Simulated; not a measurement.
# C2BF5, a composed functional: a self-consistent calculation at fixed positions

Program: an electronic-structure code (development build), plane waves with its own PAW datasets. The system is an isolated atom, molecule or cluster in a periodic box.

## Input

Lengths are in Å, energies in eV and positions fractional. Keys for the starting density, mixing and convergence are left out.

```yaml
crystal:
  lattice:
    - [14.144428, 0.0, 0.0]
    - [0.0, 13.126405, 0.0]
    - [0.0, 0.0, 12.134206]
  atoms:
    - { symbol: C, position: [0.472378926, 0.54537219, 0.555341002] }
    - { symbol: B, position: [0.589368596, 0.558230581, 0.507428383] }
    - { symbol: C, position: [0.431668236, 0.447993237, 0.567804047] }
    - { symbol: F, position: [0.422404191, 0.62629135, 0.577044549] }
    - { symbol: F, position: [0.653188451, 0.532070272, 0.589390956] }
    - { symbol: F, position: [0.603384368, 0.592547015, 0.404266323] }
    - { symbol: F, position: [0.346811549, 0.455278408, 0.595733677] }
    - { symbol: F, position: [0.498353718, 0.37370865, 0.549896907] }
kpoints:
  mp_grid: { grid: [1, 1, 1], shift: [0.0, 0.0, 0.0] }
magnetization:
  spin_polarized: false
scf:
  occupations: { method: fermi_dirac }
  lower_state_search: "off"
hamiltonian:
  pseudopotentials: { kind: paw }
  xc: { exchange: { rpw86: 0.5, pbe: 0.5 }, correlation: lda }
total_charge: 1
basis:
  ecutwfc: 420
```

## Result

- Free energy: -4771.4113 eV per cell, -596.4264 eV per atom (its zero depends on the PAW datasets)
- Energy extrapolated to zero smearing: -4771.3420 eV per cell
- Valence electrons: 45
- k-points at the start of the run: 1
- Spin: not polarised

Electrons near each atom are the smooth valence density's integral over a sphere (radii in Å: C 1.06, B 1.15, F 0.96). The spheres may overlap, only waves up to 11 Å⁻¹ are summed, and the values aren't ionic charges.

| Atom | Electrons |
|---|---|
| C 1 | 4.76 |
| B 2 | 4.54 |
| C 3 | 5.37 |
| F 4 | 6.81 |
| F 5 | 6.75 |
| F 6 | 6.78 |
| F 7 | 6.87 |
| F 8 | 6.72 |

Long-wave Fourier components of the smooth valence density, as its integral over the cell times exp(-iG·r), in electrons:

| h k l | d, Å | Re | Im |
|---|---|---|---|
| 1 0 0 | 14.144 | -35.4 | 0.31 |
| 0 1 0 | 13.126 | -38.0 | 4.14 |
| 0 0 1 | 12.134 | -38.9 | 11.7 |
| 1 1 0 | 9.622 | 25.9 | -3.60 |
| 1 -1 0 | 9.622 | 32.8 | 2.19 |
| 1 0 1 | 9.210 | 35.5 | -8.77 |
| 1 0 -1 | 9.210 | 26.2 | 8.42 |
| 0 1 1 | 8.910 | 34.5 | -13.5 |
| 0 1 -1 | 8.910 | 31.0 | 7.04 |
| 1 1 1 | 7.539 | -27.8 | 10.7 |
| 1 1 -1 | 7.539 | -17.6 | -5.29 |
| 1 -1 1 | 7.539 | -30.5 | 4.96 |
| 1 -1 -1 | 7.539 | -26.0 | -8.13 |
| 2 0 0 | 7.072 | 13.9 | 0.59 |

This state isn't known to be the ground state.
